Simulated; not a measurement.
# Eu2Si2K2S8, r2SCAN +U: a self-consistent calculation at fixed positions

Program: an electronic-structure code (development build), plane waves with its own PAW datasets. The cell is a slab in vacuum. It was generated, and needn't be a real material.

## Input

Lengths are in Å, energies in eV and positions fractional. Keys for the starting density, mixing and convergence are left out.

```yaml
crystal:
  lattice:
    - [6.301886, 0.0, 0.0]
    - [0.042075, 6.699705, 0.0]
    - [0.0, 0.0, 24.52939331]
  atoms:
    - { symbol: Eu, position: [0.013587, 0.259818, 0.55044348] }
    - { symbol: Eu, position: [0.391002, 0.752128, 0.59652572] }
    - { symbol: Si, position: [0.487731, 0.223278, 0.51106513] }
    - { symbol: Si, position: [0.902902, 0.727789, 0.64128004] }
    - { symbol: K, position: [0.152926, 0.208039, 0.3782696] }
    - { symbol: K, position: [0.650646, 0.688174, 0.42627199] }
    - { symbol: S, position: [0.073016, 0.997457, 0.65197308] }
    - { symbol: S, position: [0.288727, 0.473086, 0.50698683] }
    - { symbol: S, position: [0.107188, 0.487445, 0.65347696] }
    - { symbol: S, position: [0.283312, 0.952186, 0.50341861] }
    - { symbol: S, position: [0.74502, 0.20666, 0.45927126] }
    - { symbol: S, position: [0.065783, 0.699262, 0.34652304] }
    - { symbol: S, position: [0.820774, 0.651567, 0.55326054] }
    - { symbol: S, position: [0.608737, 0.174929, 0.60008774] }
kpoints:
  mp_grid: { grid: [3, 3, 1], shift: [0.0, 0.5, 0.0] }
magnetization:
  spin_polarized: false
scf:
  occupations: { method: gaussian, width: 0.081 }
hamiltonian:
  pseudopotentials: { kind: paw }
  xc: r2scan
  hubbard:
    projectors: all-electron-ortho-atomic
    sites: [{ species: Eu, l: f, u_eff: 2.17 }]
efield:
  axis: 3
  dipole_correction: true
basis:
  ecutwfc: 500
```

## Result

- Free energy: -29169.7939 eV per cell, -2083.5567 eV per atom (its zero depends on the PAW datasets)
- Energy extrapolated to zero smearing: -29169.7496 eV per cell
- Valence electrons: 108
- k-points at the start of the run: 5
- Spin: not polarised

Electrons near each atom are the smooth valence density's integral over a sphere (radii in Å: Eu 1.40, Si 1.40, K 1.40, S 1.32). The spheres may overlap, only waves up to 11 Å⁻¹ are summed, and the values aren't ionic charges.

| Atom | Electrons |
|---|---|
| Eu 1 | 14.65 |
| Eu 2 | 14.53 |
| Si 3 | 3.96 |
| Si 4 | 3.68 |
| K 5 | 7.78 |
| K 6 | 7.80 |
| S 7 | 5.36 |
| S 8 | 5.59 |
| S 9 | 5.43 |
| S 10 | 5.41 |
| S 11 | 5.48 |
| S 12 | 5.00 |
| S 13 | 5.34 |
| S 14 | 5.27 |

Eigenvalues of the Hubbard occupation matrices (for one spin):

- Eu 1 4f: 0.01 0.02 0.03 0.06 1.00 1.00 1.00
- Eu 2 4f: 0.01 0.02 0.04 0.07 1.00 1.00 1.00

Long-wave Fourier components of the smooth valence density, as the integral over the cell of the density times exp(-iG·r), in electrons:

| h k l | d, Å | Re | Im |
|---|---|---|---|
| 0 0 1 | 24.529 | -88.6 | 17.2 |
| 0 0 2 | 12.265 | 43.8 | -25.8 |
| 0 0 3 | 8.177 | -1.75 | 24.0 |
| 0 1 0 | 6.700 | -2.58 | -0.18 |
| 0 1 1 | 6.463 | -0.79 | 3.83 |
| 0 1 -1 | 6.463 | 5.18 | 2.25 |
| 1 0 0 | 6.302 | 11.8 | -13.4 |
| 0 0 4 | 6.132 | -17.6 | -16.6 |
| 1 0 1 | 6.104 | -2.67 | 9.02 |
| 1 0 -1 | 6.104 | -10.0 | 8.81 |
| 0 1 2 | 5.880 | 2.88 | -9.84 |
| 0 1 -2 | 5.880 | -5.88 | -8.36 |
| 1 0 2 | 5.605 | -10.8 | 0.43 |
| 1 0 -2 | 5.605 | 2.20 | 0.66 |

This state isn't known to be the ground state. Spin polarisation was switched off, and a magnetic state may lie much lower.
